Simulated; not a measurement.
# I4Si6Ag2, a composed functional: a self-consistent calculation at fixed positions

Program: an electronic-structure code (development build), plane waves with its own PAW datasets. The cell is a known structure type with other elements put in, at an estimated volume. It was generated, and needn't be a real material.

## Input

Lengths are in Å, energies in eV and positions fractional. Keys for the starting density, mixing and convergence are left out.

```yaml
crystal:
  lattice:
    - [-4.551407, 7.877246, 0.0]
    - [4.551407, 0.0, 4.732588]
    - [4.551407, 7.877246, 0.0]
  atoms:
    - { symbol: I, position: [0.24885, 0.4977, 0.75115] }
    - { symbol: I, position: [0.75115, 0.5023, 0.24885] }
    - { symbol: I, position: [0.25, 0.5, 0.25] }
    - { symbol: I, position: [0.75, 0.5, 0.75] }
    - { symbol: Si, position: [0.83667, 0.0, 0.32473] }
    - { symbol: Si, position: [0.16333, 0.0, 0.67527] }
    - { symbol: Si, position: [0.67527, 0.0, 0.16333] }
    - { symbol: Si, position: [0.32473, 0.0, 0.83667] }
    - { symbol: Si, position: [0.1618, 0.0, 0.1618] }
    - { symbol: Si, position: [0.8382, 0.0, 0.8382] }
    - { symbol: Ag, position: [0.66668, 0.0, 0.66668] }
    - { symbol: Ag, position: [0.33332, 0.0, 0.33332] }
kpoints:
  mp_grid: { grid: [3, 4, 3], shift: [0.0, 0.0, 0.0] }
magnetization:
  spin_polarized: false
scf:
  occupations: { method: gaussian, width: 0.0109 }
  lower_state_search: "off"
hamiltonian:
  pseudopotentials: { kind: paw }
  xc: { exchange: { b88: 0.78, pbe: 0.22 }, correlation: vwn5 }
basis:
  ecutwfc: 420
```

## Result

- Free energy: -49591.3999 eV per cell, -4132.6167 eV per atom (its zero depends on the PAW datasets)
- Energy extrapolated to zero smearing: -49591.3997 eV per cell
- Valence electrons: 130
- k-points at the start of the run: 14
- Spin: not polarised

Electrons near each atom are the smooth valence density's integral over a sphere (radii in Å: I 1.40, Si 1.40, Ag 1.40). The spheres may overlap, only waves up to 11 Å⁻¹ are summed, and the values aren't ionic charges.

| Atom | Electrons |
|---|---|
| I 1 | 15.04 |
| I 2 | 15.04 |
| I 3 | 15.06 |
| I 4 | 15.06 |
| Si 5 | 2.96 |
| Si 6 | 2.96 |
| Si 7 | 2.96 |
| Si 8 | 2.96 |
| Si 9 | 2.93 |
| Si 10 | 2.93 |
| Ag 11 | 17.98 |
| Ag 12 | 17.98 |

Long-wave Fourier components of the smooth valence density, as its integral over the cell times exp(-iG·r), in electrons:

| h k l | d, Å | Re | Im |
|---|---|---|---|
| 1 0 1 | 7.877 | -13.9 | 0.00 |
| 0 0 1 | 6.057 | -13.4 | 0.00 |
| 0 1 1 | 6.057 | -13.4 | 0.00 |
| 1 0 0 | 6.057 | -13.4 | 0.00 |
| 1 -1 0 | 6.057 | -13.4 | 0.00 |
| 0 1 0 | 4.733 | -7.93 | 0.00 |
| 1 -1 -1 | 4.551 | 27.0 | 0.00 |
| 1 0 2 | 4.100 | 26.5 | 0.00 |
| 1 1 2 | 4.100 | 26.5 | 0.00 |
| 2 0 1 | 4.100 | 26.5 | 0.00 |
| 2 -1 1 | 4.100 | 26.5 | 0.00 |
| 1 1 1 | 4.057 | -12.5 | 0.00 |
| 1 -1 1 | 4.057 | -12.5 | 0.00 |
| 0 1 2 | 3.941 | 29.0 | 0.00 |

This state isn't known to be the ground state.
